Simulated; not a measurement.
# BaGd2CoO5, PBE: a self-consistent calculation at fixed positions

Program: an electronic-structure code (development build), plane waves with its own PAW datasets. The cell is strained, with displaced atoms. It was generated, and needn't be a real material.

## Input

Lengths are in Å, energies in eV and positions fractional. Keys for the starting density, mixing and convergence are left out.

```yaml
crystal:
  lattice:
    - [-0.058518, 5.837064, 0.002539]
    - [3.695452, -0.037647, 0.011312]
    - [1.801034, 2.897191, -5.735171]
  atoms:
    - { symbol: Ba, position: [0.992811, 0.006123, 0.023387] }
    - { symbol: Gd, position: [0.732811, 0.22263, 0.610959] }
    - { symbol: Gd, position: [0.293438, 0.752711, 0.415467] }
    - { symbol: Co, position: [0.464308, 0.42393, 0.050435] }
    - { symbol: O, position: [0.482115, 0.996923, 0.952826] }
    - { symbol: O, position: [0.11251, 0.410232, 0.279812] }
    - { symbol: O, position: [0.598441, 0.365646, 0.306397] }
    - { symbol: O, position: [0.901875, 0.659614, 0.715417] }
    - { symbol: O, position: [0.457556, 0.677008, 0.690719] }
kpoints:
  mp_grid: { grid: [4, 5, 3], shift: [0.5, 0.0, 0.0] }
magnetization:
  spin_polarized: true
scf:
  occupations: { method: fermi_dirac }
hamiltonian:
  pseudopotentials: { kind: paw }
  xc: pbe
basis:
  ecutwfc: 420
```

## Result

- Free energy: -32586.6804 eV per cell, -3620.7423 eV per atom (its zero depends on the PAW datasets)
- Energy extrapolated to zero smearing: -32586.6389 eV per cell
- Valence electrons: 93
- k-points at the start of the run: 30
- Spin: collinear
- Total spin moment of the cell: about -11.0 μB

Electrons near each atom are the smooth valence density's integral over a sphere (radii in Å: Ba 1.40, Gd 1.40, Co 1.39, O 0.95). The spheres may overlap, only waves up to 11 Å⁻¹ are summed, and the values aren't ionic charges. The spin moments are the program's own, from other spheres that don't overlap.

| Atom | Electrons | Spin moment, μB |
|---|---|---|
| Ba 1 | 7.41 | -0.01 |
| Gd 2 | 16.12 | -6.60 |
| Gd 3 | 15.96 | -6.73 |
| Co 4 | 17.09 | 2.14 |
| O 5 | 5.80 | 0.18 |
| O 6 | 5.74 | 0.08 |
| O 7 | 5.65 | 0.09 |
| O 8 | 5.69 | 0.04 |
| O 9 | 5.64 | 0.08 |

Long-wave Fourier components of the smooth valence density, as its integral over the cell times exp(-iG·r), in electrons:

| h k l | d, Å | Re | Im |
|---|---|---|---|
| 0 0 1 | 5.742 | -3.71 | -2.17 |
| 1 0 0 | 5.205 | -20.2 | -1.82 |
| 1 0 1 | 5.201 | -25.7 | -0.66 |
| 0 1 0 | 3.524 | -12.7 | -3.78 |
| 0 1 1 | 3.511 | -3.51 | 0.27 |
| 1 0 -1 | 3.202 | 7.56 | -5.21 |
| 1 0 2 | 3.200 | 5.95 | -3.96 |
| 1 -1 0 | 3.151 | -9.86 | -0.17 |
| 1 1 1 | 3.094 | -6.98 | 3.54 |
| 2 0 1 | 2.918 | 21.6 | 2.28 |
| 0 0 2 | 2.871 | 8.42 | -7.25 |
| 1 -1 1 | 2.768 | 25.6 | -10.5 |
| 1 -1 -1 | 2.757 | 24.8 | -0.52 |
| 1 1 0 | 2.730 | 25.0 | 7.05 |

This state isn't known to be the ground state.
